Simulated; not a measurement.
# Mo2O6Y2, r2SCAN: a self-consistent calculation at fixed positions

Program: an electronic-structure code (development build), plane waves with its own PAW datasets. The cell is a known structure type with other elements put in, at an estimated volume. It was generated, and needn't be a real material.

## Input

Lengths are in Å, energies in eV and positions fractional. Keys for the starting density, mixing and convergence are left out.

```yaml
crystal:
  lattice:
    - [0.0, 4.16179367, 4.16179367]
    - [4.16179367, 0.0, 4.16179367]
    - [4.16179367, 4.16179367, 0.0]
  atoms:
    - { symbol: Mo, position: [0.0, 0.0, 0.0], spin: 3.0 }
    - { symbol: Mo, position: [0.5, 0.5, 0.5], spin: 3.0 }
    - { symbol: O, position: [0.75, 0.25, 0.25] }
    - { symbol: O, position: [0.25, 0.75, 0.75] }
    - { symbol: O, position: [0.25, 0.75, 0.25] }
    - { symbol: O, position: [0.75, 0.25, 0.75] }
    - { symbol: O, position: [0.25, 0.25, 0.75] }
    - { symbol: O, position: [0.75, 0.75, 0.25] }
    - { symbol: "Y", position: [0.25, 0.25, 0.25] }
    - { symbol: "Y", position: [0.75, 0.75, 0.75] }
kpoints:
  mp_grid: { grid: [4, 4, 4], shift: [0.0, 0.0, 0.0] }
magnetization:
  spin_polarized: true
scf:
  occupations: { method: gaussian, width: 0.0473 }
hamiltonian:
  pseudopotentials: { kind: paw }
  xc: r2scan
basis:
  ecutwfc: 500
```

## Result

- Free energy: -21072.7776 eV per cell, -2107.2778 eV per atom (its zero depends on the PAW datasets)
- Energy extrapolated to zero smearing: -21072.7760 eV per cell
- Valence electrons: 86
- k-points at the start of the run: 36 (the crystal's symmetry wasn't imposed)
- Spin: collinear
- Total spin moment of the cell: about 0.0 μB

Electrons near each atom are the smooth valence density's integral over a sphere (radii in Å: Mo 1.40, O 0.95, Y 1.40). The spheres may overlap, only waves up to 11 Å⁻¹ are summed, and the values aren't ionic charges. The spin moments are the program's own, from other spheres that don't overlap.

| Atom | Electrons | Spin moment, μB |
|---|---|---|
| Mo 1 | 12.90 | -1.41 |
| Mo 2 | 12.90 | 1.41 |
| O 3 | 5.69 | 0.00 |
| O 4 | 5.69 | 0.00 |
| O 5 | 5.69 | 0.00 |
| O 6 | 5.69 | 0.00 |
| O 7 | 5.69 | 0.00 |
| O 8 | 5.69 | 0.00 |
| Y 9 | 8.43 | 0.00 |
| Y 10 | 8.43 | 0.00 |

Long-wave Fourier components of the smooth valence density, as its integral over the cell times exp(-iG·r), in electrons:

| h k l | d, Å | Re | Im |
|---|---|---|---|
| 0 1 1 | 4.162 | 16.6 | 0.00 |
| 1 0 1 | 4.162 | 16.6 | 0.00 |
| 1 1 0 | 4.162 | 16.6 | 0.00 |
| 0 1 -1 | 2.943 | 16.1 | 0.00 |
| 1 0 -1 | 2.943 | 16.1 | 0.00 |
| 1 1 2 | 2.943 | 16.1 | 0.00 |
| 1 2 1 | 2.943 | 16.1 | 0.00 |
| 1 -1 0 | 2.943 | 16.1 | 0.00 |
| 2 1 1 | 2.943 | 16.1 | 0.00 |
| 0 0 2 | 2.403 | -18.6 | 0.00 |
| 0 2 0 | 2.403 | -18.6 | 0.00 |
| 2 0 0 | 2.403 | -18.6 | 0.00 |
| 2 2 2 | 2.403 | -18.6 | 0.00 |
| 0 2 2 | 2.081 | 34.6 | 0.00 |

This state isn't known to be the ground state.
